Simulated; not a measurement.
# Rh6Br4Mg, r2SCAN with spin-orbit coupling: a self-consistent calculation at fixed positions

Program: an electronic-structure code (development build), plane waves with its own PAW datasets. The cell is a known structure type with other elements put in, then strained and with its atoms displaced. It was generated, and needn't be a real material.

## Input

Lengths are in Å, energies in eV and positions fractional. Keys for the starting density, mixing and convergence are left out.

```yaml
crystal:
  lattice:
    - [4.151351, 6.905375, 0.306029]
    - [-4.107346, 6.879969, -0.052789]
    - [0.179639, 0.073198, 3.618438]
  atoms:
    - { symbol: Rh, position: [0.187041, 0.612464, 0.503042] }
    - { symbol: Rh, position: [0.608591, 0.197765, 0.507535] }
    - { symbol: Rh, position: [0.203022, 0.188351, 0.49775] }
    - { symbol: Rh, position: [0.520698, 0.944642, 0.993716] }
    - { symbol: Rh, position: [0.930873, 0.539543, 0.009274] }
    - { symbol: Rh, position: [0.544608, 0.526557, 0.010225] }
    - { symbol: Br, position: [0.340882, 0.340092, 0.991594] }
    - { symbol: Mg, position: [0.012268, 0.013814, 0.98735] }
    - { symbol: Br, position: [0.808976, 0.378929, 0.518544] }
    - { symbol: Br, position: [0.359043, 0.830994, 0.48843] }
    - { symbol: Br, position: [0.805989, 0.800235, 0.475492] }
kpoints:
  mp_grid: { grid: [3, 3, 5], shift: [0.5, 0.0, 0.5] }
magnetization:
  noncollinear: true
  spin_orbit: true
scf:
  occupations: { method: fermi_dirac, width: 0.0776 }
hamiltonian:
  pseudopotentials: { kind: paw_fr }
  xc: r2scan
basis:
  ecutwfc: 500
```

## Result

- Free energy: -51527.8918 eV per cell, -4684.3538 eV per atom (its zero depends on the PAW datasets)
- Energy extrapolated to zero smearing: -51527.7680 eV per cell
- Valence electrons: 140
- k-points at the start of the run: 23
- Spin: spinor wavefunctions, with every site's spin moment under 0.01 μB

Electrons near each atom are the smooth valence density's integral over a sphere (radii in Å: Rh 1.40, Br 1.40, Mg 1.40). The spheres may overlap, only waves up to 11 Å⁻¹ are summed, and the values aren't ionic charges.

| Atom | Electrons |
|---|---|
| Rh 1 | 16.07 |
| Rh 2 | 16.10 |
| Rh 3 | 16.12 |
| Rh 4 | 16.10 |
| Rh 5 | 16.15 |
| Rh 6 | 16.11 |
| Br 7 | 6.30 |
| Mg 8 | 8.63 |
| Br 9 | 6.27 |
| Br 10 | 6.26 |
| Br 11 | 6.24 |

Long-wave Fourier components of the smooth valence density, as its integral over the cell times exp(-iG·r), in electrons:

| h k l | d, Å | Re | Im |
|---|---|---|---|
| 1 0 0 | 7.077 | -11.5 | -5.74 |
| 0 1 0 | 7.055 | -10.4 | -6.37 |
| 1 1 0 | 6.889 | -12.0 | 3.18 |
| 1 -1 0 | 4.115 | -10.3 | -7.20 |
| 2 1 0 | 4.016 | -8.11 | 0.69 |
| 1 2 0 | 4.005 | -9.65 | -4.90 |
| 0 0 1 | 3.605 | 0.17 | 0.04 |
| 2 0 0 | 3.538 | 13.4 | -17.3 |
| 0 2 0 | 3.527 | 16.2 | -19.2 |
| 2 2 0 | 3.444 | 13.5 | 13.3 |
| 1 0 1 | 3.350 | -5.50 | 17.2 |
| 0 1 -1 | 3.291 | -7.22 | 14.1 |
| 1 1 1 | 3.246 | -5.59 | -17.4 |
| 1 1 -1 | 3.145 | -3.81 | -19.0 |

This state isn't known to be the ground state.
